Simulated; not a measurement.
# Ba2Ti2O6, r2SCAN +U: a self-consistent calculation at fixed positions

Program: an electronic-structure code (development build), plane waves with its own PAW datasets. The cell matches entry 9014756 of the Crystallography Open Database, at 0.977 times its volume per atom.

## Input

Lengths are in Å, energies in eV and positions fractional. Keys for the starting density, mixing and convergence are left out.

```yaml
crystal:
  lattice:
    - [3.97372315, 0.0, 0.0]
    - [0.01026156, 3.97371323, 0.0]
    - [0.02052311, 0.02048342, 7.94738676]
  atoms:
    - { symbol: Ba, position: [0.0, 0.0, 0.0] }
    - { symbol: Ba, position: [0.0, 0.0, 0.5] }
    - { symbol: Ti, position: [0.486, 0.486, 0.243] }
    - { symbol: Ti, position: [0.486, 0.486, 0.743] }
    - { symbol: O, position: [0.5084, 0.5084, 0.00925] }
    - { symbol: O, position: [0.5084, 0.5084, 0.50925] }
    - { symbol: O, position: [0.0185, 0.5084, 0.2542] }
    - { symbol: O, position: [0.0185, 0.5084, 0.7542] }
    - { symbol: O, position: [0.5084, 0.0185, 0.2542] }
    - { symbol: O, position: [0.5084, 0.0185, 0.7542] }
kpoints:
  mp_grid: { grid: [5, 5, 3], shift: [0.5, 0.5, 0.0] }
magnetization:
  spin_polarized: true
scf:
  occupations: { method: gaussian, width: 0.0153 }
hamiltonian:
  pseudopotentials: { kind: paw }
  xc: r2scan
  hubbard:
    projectors: all-electron-ortho-atomic
    sites: [{ species: Ti, l: d, u_eff: 5.81 }]
basis:
  ecutwfc: 500
```

## Result

- Free energy: -20357.7523 eV per cell, -2035.7752 eV per atom (its zero depends on the PAW datasets)
- Energy extrapolated to zero smearing: -20357.7523 eV per cell
- Valence electrons: 80
- k-points at the start of the run: 24
- Spin: collinear, with every site's spin moment under 0.01 μB

Electrons near each atom are the smooth valence density's integral over a sphere (radii in Å: Ba 1.40, Ti 1.40, O 0.95). The spheres may overlap, only waves up to 11 Å⁻¹ are summed, and the values aren't ionic charges.

| Atom | Electrons |
|---|---|
| Ba 1 | 7.46 |
| Ba 2 | 7.46 |
| Ti 3 | 11.88 |
| Ti 4 | 11.88 |
| O 5 | 5.81 |
| O 6 | 5.81 |
| O 7 | 5.81 |
| O 8 | 5.81 |
| O 9 | 5.81 |
| O 10 | 5.81 |

Long-wave Fourier components of the smooth valence density, as its integral over the cell times exp(-iG·r), in electrons:

| h k l | d, Å | Re | Im |
|---|---|---|---|
| 1 0 0 | 3.974 | -16.9 | -1.64 |
| 0 1 0 | 3.974 | -16.9 | -1.64 |
| 0 0 2 | 3.974 | -16.9 | -1.64 |
| 1 1 0 | 2.813 | 10.7 | 4.47 |
| 1 0 2 | 2.813 | 10.7 | 4.47 |
| 0 1 2 | 2.813 | 10.7 | 4.47 |
| 1 -1 0 | 2.806 | 10.6 | 0.00 |
| 1 0 -2 | 2.806 | 10.6 | 0.00 |
| 0 1 -2 | 2.806 | 10.6 | 0.00 |
| 1 1 2 | 2.300 | 14.2 | -7.87 |
| 1 -1 2 | 2.292 | 14.2 | -2.63 |
| 1 -1 -2 | 2.292 | 14.2 | 2.63 |
| 1 1 -2 | 2.292 | 14.2 | -2.63 |
| 2 0 0 | 1.987 | 29.1 | -1.10 |

This state isn't known to be the ground state.
